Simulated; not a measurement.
# H4PtNa2, PBE0: a self-consistent calculation at fixed positions

Program: an electronic-structure code (development build), plane waves with its own PAW datasets. The cell matches entry 8104240 of the Crystallography Open Database, at 1.023 times its volume per atom.

## Input

Lengths are in Å, energies in eV and positions fractional. Keys for the starting density, mixing and convergence are left out.

```yaml
crystal:
  lattice:
    - [-2.655011, 2.655011, 3.425821]
    - [2.655011, -2.655011, 3.425821]
    - [2.655011, 2.655011, -3.425821]
  atoms:
    - { symbol: H, position: [0.214, 0.214, 0.428] }
    - { symbol: H, position: [0.214, 0.786, 0.0] }
    - { symbol: H, position: [0.786, 0.786, 0.572] }
    - { symbol: H, position: [0.786, 0.214, 0.0] }
    - { symbol: Pt, position: [0.0, 0.0, 0.0] }
    - { symbol: Na, position: [0.75, 0.25, 0.5] }
    - { symbol: Na, position: [0.25, 0.75, 0.5] }
kpoints:
  mp_grid: { grid: [3, 3, 3], shift: [0, 0, 0] }
magnetization:
  spin_polarized: false
scf:
  occupations: { method: methfessel_paxton, width: 0.0129 }
hamiltonian:
  pseudopotentials: { kind: paw }
  xc: pbe0
basis:
  ecutwfc: 420
```

## Result

The hybrid ran on the mesh above. Its free energy and density were then corrected to a 4×4×5 mesh, by adding the change that a PBE run showed between the two meshes.

- Free energy: -15562.3968 eV per cell, -2223.1995 eV per atom (its zero depends on the PAW datasets)
- Valence electrons: 40
- k-points at the start of the run: 6
- Spin: not polarised

Electrons near each atom are the smooth valence density's integral over a sphere (radii in Å: H 0.66, Pt 1.40, Na 1.40). The spheres may overlap, only waves up to 11 Å⁻¹ are summed, and the values aren't ionic charges.

| Atom | Electrons |
|---|---|
| H 1 | 0.74 |
| H 2 | 0.74 |
| H 3 | 0.74 |
| H 4 | 0.74 |
| Pt 5 | 17.53 |
| Na 6 | 8.23 |
| Na 7 | 8.23 |

Long-wave Fourier components of the smooth valence density, as its integral over the cell times exp(-iG·r), in electrons:

| h k l | d, Å | Re | Im |
|---|---|---|---|
| 0 1 0 | 4.197 | 14.6 | 0.00 |
| 0 1 -1 | 4.197 | 14.6 | 0.00 |
| 1 0 0 | 4.197 | 14.6 | 0.00 |
| 1 0 -1 | 4.197 | 14.6 | 0.00 |
| 0 0 1 | 3.755 | -1.34 | 0.00 |
| 1 -1 0 | 3.755 | -1.34 | 0.00 |
| 1 1 -1 | 3.426 | 1.31 | 0.00 |
| 1 -1 1 | 2.655 | 19.9 | 0.00 |
| 1 -1 -1 | 2.655 | 19.9 | 0.00 |
| 0 2 -1 | 2.531 | 21.4 | 0.00 |
| 1 1 0 | 2.531 | 21.4 | 0.00 |
| 1 1 -2 | 2.531 | 21.4 | 0.00 |
| 2 0 -1 | 2.531 | 21.4 | 0.00 |
| 1 0 1 | 2.244 | 7.14 | 0.00 |

This state isn't known to be the ground state.
